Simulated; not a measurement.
# O2SNH2, ωPBEh: a self-consistent calculation at fixed positions

Program: an electronic-structure code (development build), plane waves with its own PAW datasets. The system is an isolated atom, molecule or cluster in a periodic box.

## Input

Lengths are in Å, energies in eV and positions fractional. Keys for the starting density, mixing and convergence are left out.

```yaml
crystal:
  lattice:
    - [9.798655, 0.0, 0.0]
    - [0.0, 11.382618, 0.0]
    - [0.0, 0.0, 10.86971]
  atoms:
    - { symbol: O, position: [0.565408249, 0.366962883, 0.427342909] }
    - { symbol: S, position: [0.577439091, 0.433713538, 0.569740039] }
    - { symbol: "N", position: [0.547919364, 0.57790888, 0.52026886] }
    - { symbol: O, position: [0.422560909, 0.578460286, 0.46890944], spin: 1.0 }
    - { symbol: H, position: [0.474710211, 0.367454289, 0.406031533] }
    - { symbol: H, position: [0.542354486, 0.633037117, 0.593968467] }
kpoints:
  mp_grid: { grid: [1, 1, 1], shift: [0, 0, 0] }
magnetization:
  spin_polarized: true
scf:
  occupations: { method: fermi_dirac }
hamiltonian:
  pseudopotentials: { kind: paw }
  xc: wpbeh
basis:
  ecutwfc: 420
```

## Result

- Free energy: -2448.8888 eV per cell, -408.1481 eV per atom (its zero depends on the PAW datasets)
- Energy extrapolated to zero smearing: -2448.8888 eV per cell
- Valence electrons: 25
- k-points at the start of the run: 1
- Spin: collinear
- Total spin moment of the cell: about 1.0 μB

Electrons near each atom are the smooth valence density's integral over a sphere (radii in Å: O 0.95, S 1.32, N 1.02, H 0.66). The spheres may overlap, only waves up to 11 Å⁻¹ are summed, and the values aren't ionic charges. The spin moments are the program's own, from other spheres that don't overlap.

| Atom | Electrons | Spin moment, μB |
|---|---|---|
| O 1 | 5.89 | 0.01 |
| S 2 | 5.77 | 0.01 |
| N 3 | 5.47 | 0.08 |
| O 4 | 5.69 | 0.40 |
| H 5 | 1.19 | 0.00 |
| H 6 | 0.95 | 0.01 |

Long-wave Fourier components of the smooth valence density, as its integral over the cell times exp(-iG·r), in electrons:

| h k l | d, Å | Re | Im |
|---|---|---|---|
| 0 1 0 | 11.383 | -19.8 | -1.61 |
| 0 0 1 | 10.870 | -22.5 | -0.90 |
| 1 0 0 | 9.799 | -21.7 | 3.71 |
| 0 1 1 | 7.861 | 16.6 | 1.10 |
| 0 1 -1 | 7.861 | 19.2 | 0.70 |
| 1 1 0 | 7.426 | 20.3 | -1.36 |
| 1 -1 0 | 7.426 | 14.0 | -3.97 |
| 1 0 1 | 7.278 | 18.7 | -2.12 |
| 1 0 -1 | 7.278 | 20.3 | -3.99 |
| 1 1 1 | 6.132 | -16.1 | 0.42 |
| 1 1 -1 | 6.132 | -20.5 | 2.53 |
| 1 -1 1 | 6.132 | -13.1 | 3.34 |
| 1 -1 -1 | 6.132 | -12.3 | 2.42 |
| 0 2 0 | 5.691 | 7.96 | 0.72 |

This state isn't known to be the ground state.
